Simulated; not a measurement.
# Ag5Zr2, r2SCAN: a self-consistent calculation at fixed positions

Program: an electronic-structure code (development build), plane waves with its own PAW datasets. The cell is a crystal's, with a point defect. It was generated, and needn't be a real material.

## Input

Lengths are in Å, energies in eV and positions fractional. Keys for the starting density, mixing and convergence are left out.

```yaml
crystal:
  lattice:
    - [4.132396, 0.009382, 0.04247]
    - [0.050812, 4.087633, 3.985641]
    - [0.032049, -4.01044, 3.90651]
  atoms:
    - { symbol: Ag, position: [0.982739, 0.507801, 0.000956] }
    - { symbol: Ag, position: [0.982302, 0.001299, 0.499611] }
    - { symbol: Ag, position: [0.515299, 0.252042, 0.256067] }
    - { symbol: Ag, position: [0.483467, 0.746236, 0.250137] }
    - { symbol: Ag, position: [0.514436, 0.244564, 0.728959] }
    - { symbol: Zr, position: [0.987515, 0.990011, 0.007321] }
    - { symbol: Zr, position: [0.006353, 0.510406, 0.477296] }
kpoints:
  mp_grid: { grid: [4, 3, 3], shift: [0.5, 0.0, 0.0] }
magnetization:
  spin_polarized: false
scf:
  occupations: { method: fermi_dirac, width: 0.0228 }
  lower_state_search: "off"
hamiltonian:
  pseudopotentials: { kind: paw }
  xc: r2scan
basis:
  ecutwfc: 500
```

## Result

- Free energy: -46406.1594 eV per cell, -6629.4513 eV per atom (its zero depends on the PAW datasets)
- Energy extrapolated to zero smearing: -46406.1522 eV per cell
- Valence electrons: 119
- k-points at the start of the run: 18
- Spin: not polarised

Electrons near each atom are the smooth valence density's integral over a sphere (radii in Å: Ag 1.40, Zr 1.40). The spheres may overlap, only waves up to 11 Å⁻¹ are summed, and the values aren't ionic charges.

| Atom | Electrons |
|---|---|
| Ag 1 | 18.33 |
| Ag 2 | 18.36 |
| Ag 3 | 18.39 |
| Ag 4 | 18.34 |
| Ag 5 | 18.27 |
| Zr 6 | 9.97 |
| Zr 7 | 10.02 |

Long-wave Fourier components of the smooth valence density, as its integral over the cell times exp(-iG·r), in electrons:

| h k l | d, Å | Re | Im |
|---|---|---|---|
| 0 1 0 | 5.707 | -0.03 | -14.9 |
| 0 0 1 | 5.596 | -2.77 | -18.8 |
| 1 0 0 | 4.132 | 0.65 | 4.88 |
| 0 1 -1 | 4.048 | -29.6 | 1.52 |
| 0 1 1 | 3.945 | 0.23 | 5.18 |
| 1 1 0 | 3.376 | 3.95 | 15.9 |
| 1 0 1 | 3.343 | 1.04 | 12.7 |
| 1 -1 0 | 3.318 | -3.84 | -14.0 |
| 1 0 -1 | 3.305 | 3.66 | -11.6 |
| 1 1 -1 | 2.898 | -1.58 | -2.21 |
| 1 -1 1 | 2.885 | -0.93 | 0.00 |
| 1 1 1 | 2.883 | -25.5 | -5.45 |
| 0 2 0 | 2.853 | -1.33 | -2.50 |
| 1 -1 -1 | 2.824 | -24.6 | -2.14 |

This state isn't known to be the ground state.
